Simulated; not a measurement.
# Pd4Co2, PBE with spin-orbit coupling: a self-consistent calculation at fixed positions

Program: an electronic-structure code (development build), plane waves with its own PAW datasets. The cell is a known structure type with other elements put in, at an estimated volume. It was generated, and needn't be a real material.

## Input

Lengths are in Å, energies in eV and positions fractional. Keys for the starting density, mixing and convergence are left out.

```yaml
crystal:
  lattice:
    - [0.0, 3.361572, 3.361572]
    - [3.361572, 0.0, 3.361572]
    - [3.361572, 3.361572, 0.0]
  atoms:
    - { symbol: Pd, position: [0.625, 0.625, 0.625] }
    - { symbol: Pd, position: [0.125, 0.625, 0.625] }
    - { symbol: Pd, position: [0.625, 0.625, 0.125] }
    - { symbol: Pd, position: [0.625, 0.125, 0.625] }
    - { symbol: Co, position: [0.0, 0.0, 0.0] }
    - { symbol: Co, position: [0.25, 0.25, 0.25] }
kpoints:
  mp_grid: { grid: [5, 5, 5], shift: [0.0, 0.0, 0.0] }
magnetization:
  noncollinear: true
  spin_orbit: true
scf:
  occupations: { method: fermi_dirac, width: 0.1021 }
hamiltonian:
  pseudopotentials: { kind: paw_fr }
  xc: pbe
basis:
  ecutwfc: 420
```

## Result

- Free energy: -38146.1714 eV per cell, -6357.6952 eV per atom (its zero depends on the PAW datasets)
- Energy extrapolated to zero smearing: -38145.9148 eV per cell
- Valence electrons: 106
- k-points at the start of the run: 10
- Spin: spinor wavefunctions, with every site's spin moment under 0.01 μB

Electrons near each atom are the smooth valence density's integral over a sphere (radii in Å: Pd 1.40, Co 1.39). The spheres may overlap, only waves up to 11 Å⁻¹ are summed, and the values aren't ionic charges.

| Atom | Electrons |
|---|---|
| Pd 1 | 18.15 |
| Pd 2 | 18.15 |
| Pd 3 | 18.15 |
| Pd 4 | 18.15 |
| Co 5 | 16.43 |
| Co 6 | 16.43 |

Long-wave Fourier components of the smooth valence density, as its integral over the cell times exp(-iG·r), in electrons:

| h k l | d, Å | Re | Im |
|---|---|---|---|
| 0 0 1 | 3.882 | -5.32 | 5.32 |
| 0 1 0 | 3.882 | -5.32 | 5.32 |
| 1 0 0 | 3.882 | -5.32 | 5.32 |
| 1 1 1 | 3.882 | -5.32 | -5.32 |
| 0 1 -1 | 2.377 | 21.8 | 0.00 |
| 1 0 -1 | 2.377 | 21.8 | 0.00 |
| 1 1 2 | 2.377 | 21.8 | 0.00 |
| 1 2 1 | 2.377 | 21.8 | 0.00 |
| 1 -1 0 | 2.377 | 21.8 | 0.00 |
| 2 1 1 | 2.377 | 21.8 | 0.00 |
| 0 1 2 | 2.027 | 20.3 | 20.3 |
| 0 2 1 | 2.027 | 20.3 | 20.3 |
| 1 0 2 | 2.027 | 20.3 | 20.3 |
| 1 1 -1 | 2.027 | 20.3 | -20.3 |

A later search on this cell and these settings reached a state 136 meV per atom lower, so the state above isn't the ground state.
